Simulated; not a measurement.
# TiOs2Si2, r2SCAN with spin-orbit coupling: a self-consistent calculation at fixed positions

Program: an electronic-structure code (development build), plane waves with its own PAW datasets. The cell is a known structure type with other elements put in, then strained and with its atoms displaced. It was generated, and needn't be a real material.

## Input

Lengths are in Å, energies in eV and positions fractional. Keys for the starting density, mixing and convergence are left out.

```yaml
crystal:
  lattice:
    - [-0.005835, 3.941034, -0.008522]
    - [3.970082, -0.005835, 0.020304]
    - [1.958401, 1.977556, -4.598878]
  atoms:
    - { symbol: Ti, position: [0.981053, 0.999147, 0.032761], spin: 1, spin_axis: [0.36432, 0.36788, -0.85553] }
    - { symbol: Os, position: [0.760498, 0.249858, 0.427156], spin: 2, spin_axis: [0.36432, 0.36788, -0.85553] }
    - { symbol: Os, position: [0.272247, 0.730561, 0.442626], spin: 2, spin_axis: [0.36432, 0.36788, -0.85553] }
    - { symbol: Si, position: [0.349655, 0.364687, 0.273259] }
    - { symbol: Si, position: [0.640775, 0.596603, 0.768706] }
kpoints:
  mp_grid: { grid: [5, 5, 4], shift: [0.5, 0.0, 0.0] }
magnetization:
  noncollinear: true
  spin_orbit: true
scf:
  occupations: { method: fermi_dirac }
hamiltonian:
  pseudopotentials: { kind: paw_fr }
  xc: r2scan
basis:
  ecutwfc: 500
```

## Result

- Free energy: -26525.5827 eV per cell, -5305.1165 eV per atom (its zero depends on the PAW datasets)
- Energy extrapolated to zero smearing: -26525.5427 eV per cell
- Valence electrons: 52
- k-points at the start of the run: 100
- Spin: spinor wavefunctions, with every site's spin moment under 0.01 μB

Electrons near each atom are the smooth valence density's integral over a sphere (radii in Å: Ti 1.40, Os 1.40, Si 1.40). The spheres may overlap, only waves up to 11 Å⁻¹ are summed, and the values aren't ionic charges.

| Atom | Electrons |
|---|---|
| Ti 1 | 10.81 |
| Os 2 | 15.67 |
| Os 3 | 15.70 |
| Si 4 | 6.20 |
| Si 5 | 3.83 |

Long-wave Fourier components of the smooth valence density, as its integral over the cell times exp(-iG·r), in electrons:

| h k l | d, Å | Re | Im |
|---|---|---|---|
| 0 0 1 | 4.605 | -13.8 | -12.0 |
| 0 1 0 | 3.659 | 4.38 | -0.40 |
| 0 1 1 | 3.632 | 6.11 | -1.52 |
| 1 0 1 | 3.629 | 7.35 | 0.14 |
| 1 0 0 | 3.618 | 5.34 | 0.95 |
| 1 -1 0 | 2.801 | -8.19 | 3.47 |
| 1 1 1 | 2.793 | -7.26 | -6.76 |
| 0 1 -1 | 2.441 | 8.04 | 0.86 |
| 1 0 2 | 2.427 | 4.91 | -3.17 |
| 1 0 -1 | 2.417 | 6.23 | 2.12 |
| 0 1 2 | 2.416 | 6.52 | -2.16 |
| 1 -1 1 | 2.404 | 19.4 | 2.68 |
| 1 1 0 | 2.392 | 19.5 | 0.26 |
| 1 1 2 | 2.384 | 15.3 | 7.90 |

This state isn't known to be the ground state.
